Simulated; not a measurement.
# Zn2AgAu, PBE: a self-consistent calculation at fixed positions

Program: an electronic-structure code (development build), plane waves with its own PAW datasets. The cell matches entry 2310025 of the Crystallography Open Database, at 1.033 times its volume per atom.

## Input

Lengths are in Å, energies in eV and positions fractional. Keys for the starting density, mixing and convergence are left out.

```yaml
crystal:
  lattice:
    - [0.0, 3.181874, 3.181874]
    - [3.181874, 0.0, 3.181874]
    - [3.181874, 3.181874, 0.0]
  atoms:
    - { symbol: Zn, position: [0.25, 0.25, 0.25] }
    - { symbol: Zn, position: [0.75, 0.75, 0.75] }
    - { symbol: Ag, position: [0.0, 0.0, 0.0] }
    - { symbol: Au, position: [0.5, 0.5, 0.5] }
kpoints:
  mp_grid: { grid: [5, 5, 5], shift: [0.0, 0.0, 0.0] }
magnetization:
  spin_polarized: false
scf:
  occupations: { method: fermi_dirac }
  lower_state_search: "off"
hamiltonian:
  pseudopotentials: { kind: paw }
  xc: pbe
basis:
  ecutwfc: 420
```

## Result

- Free energy: -27378.5959 eV per cell, -6844.6490 eV per atom (its zero depends on the PAW datasets)
- Energy extrapolated to zero smearing: -27378.5775 eV per cell
- Valence electrons: 62
- k-points at the start of the run: 10
- Spin: not polarised

Electrons near each atom are the smooth valence density's integral over a sphere (radii in Å: Zn 1.40, Ag 1.40, Au 1.40). The spheres may overlap, only waves up to 11 Å⁻¹ are summed, and the values aren't ionic charges.

| Atom | Electrons |
|---|---|
| Zn 1 | 11.29 |
| Zn 2 | 11.29 |
| Ag 3 | 18.13 |
| Au 4 | 17.89 |

Long-wave Fourier components of the smooth valence density, as its integral over the cell times exp(-iG·r), in electrons:

| h k l | d, Å | Re | Im |
|---|---|---|---|
| 0 0 1 | 3.674 | 0.68 | 0.00 |
| 0 1 0 | 3.674 | 0.68 | 0.00 |
| 1 0 0 | 3.674 | 0.68 | 0.00 |
| 1 1 1 | 3.674 | 0.68 | 0.00 |
| 0 1 1 | 3.182 | 8.07 | 0.00 |
| 1 0 1 | 3.182 | 8.07 | 0.00 |
| 1 1 0 | 3.182 | 8.07 | 0.00 |
| 0 1 -1 | 2.250 | 32.0 | 0.00 |
| 1 0 -1 | 2.250 | 32.0 | 0.00 |
| 1 1 2 | 2.250 | 32.0 | 0.00 |
| 1 2 1 | 2.250 | 32.0 | 0.00 |
| 1 -1 0 | 2.250 | 32.0 | 0.00 |
| 2 1 1 | 2.250 | 32.0 | 0.00 |
| 0 1 2 | 1.919 | 1.35 | 0.00 |

This state isn't known to be the ground state.
